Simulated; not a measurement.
# Pd4Ge4, a composed functional: a self-consistent calculation at fixed positions

Program: an electronic-structure code (development build), plane waves with its own PAW datasets. The cell is strained, with displaced atoms. It was generated, and needn't be a real material.

## Input

Lengths are in Å, energies in eV and positions fractional. Keys for the starting density, mixing and convergence are left out.

```yaml
crystal:
  lattice:
    - [6.302825, 0.026913, -0.028847]
    - [0.024862, 5.951329, 0.08307]
    - [-0.016043, 0.050012, 3.573968]
  atoms:
    - { symbol: Pd, position: [0.170428, 0.005894, 0.29228] }
    - { symbol: Pd, position: [0.855801, 0.982698, 0.758178] }
    - { symbol: Pd, position: [0.647311, 0.491044, 0.675472] }
    - { symbol: Pd, position: [0.320442, 0.476877, 0.250059] }
    - { symbol: Ge, position: [0.557724, 0.185433, 0.20399] }
    - { symbol: Ge, position: [0.413212, 0.826617, 0.792373] }
    - { symbol: Ge, position: [0.046552, 0.298243, 0.697206] }
    - { symbol: Ge, position: [0.89947, 0.726655, 0.312137] }
kpoints:
  mp_grid: { grid: [3, 3, 5], shift: [0.5, 0.5, 0.0] }
magnetization:
  spin_polarized: false
scf:
  occupations: { method: fermi_dirac }
  lower_state_search: "off"
hamiltonian:
  pseudopotentials: { kind: paw }
  xc: { exchange: r2scan, correlation: pbe }
basis:
  ecutwfc: 500
```

## Result

- Free energy: -45151.3988 eV per cell, -5643.9249 eV per atom (its zero depends on the PAW datasets)
- Energy extrapolated to zero smearing: -45151.3506 eV per cell
- Valence electrons: 128
- k-points at the start of the run: 23
- Spin: not polarised

Electrons near each atom are the smooth valence density's integral over a sphere (radii in Å: Pd 1.40, Ge 1.40). The spheres may overlap, only waves up to 11 Å⁻¹ are summed, and the values aren't ionic charges.

| Atom | Electrons |
|---|---|
| Pd 1 | 17.63 |
| Pd 2 | 17.72 |
| Pd 3 | 17.48 |
| Pd 4 | 17.44 |
| Ge 5 | 13.07 |
| Ge 6 | 12.91 |
| Ge 7 | 13.16 |
| Ge 8 | 13.24 |

Long-wave Fourier components of the smooth valence density, as its integral over the cell times exp(-iG·r), in electrons:

| h k l | d, Å | Re | Im |
|---|---|---|---|
| 1 0 0 | 6.303 | 0.75 | -1.44 |
| 0 1 0 | 5.949 | 5.18 | -2.05 |
| 1 1 0 | 4.345 | 13.5 | 0.82 |
| 1 -1 0 | 4.308 | 21.0 | -3.07 |
| 0 0 1 | 3.573 | -10.4 | -0.69 |
| 2 0 0 | 3.151 | 2.82 | 5.49 |
| 1 0 -1 | 3.120 | 13.9 | -5.57 |
| 0 1 1 | 3.102 | 4.57 | 0.32 |
| 1 0 1 | 3.096 | -31.3 | 0.13 |
| 0 1 -1 | 3.026 | 8.58 | -1.18 |
| 0 2 0 | 2.975 | 16.4 | 9.94 |
| 2 1 0 | 2.795 | -23.9 | -0.89 |
| 1 -1 -1 | 2.787 | 17.5 | 10.4 |
| 1 1 1 | 2.779 | 30.1 | 13.2 |

This state isn't known to be the ground state.
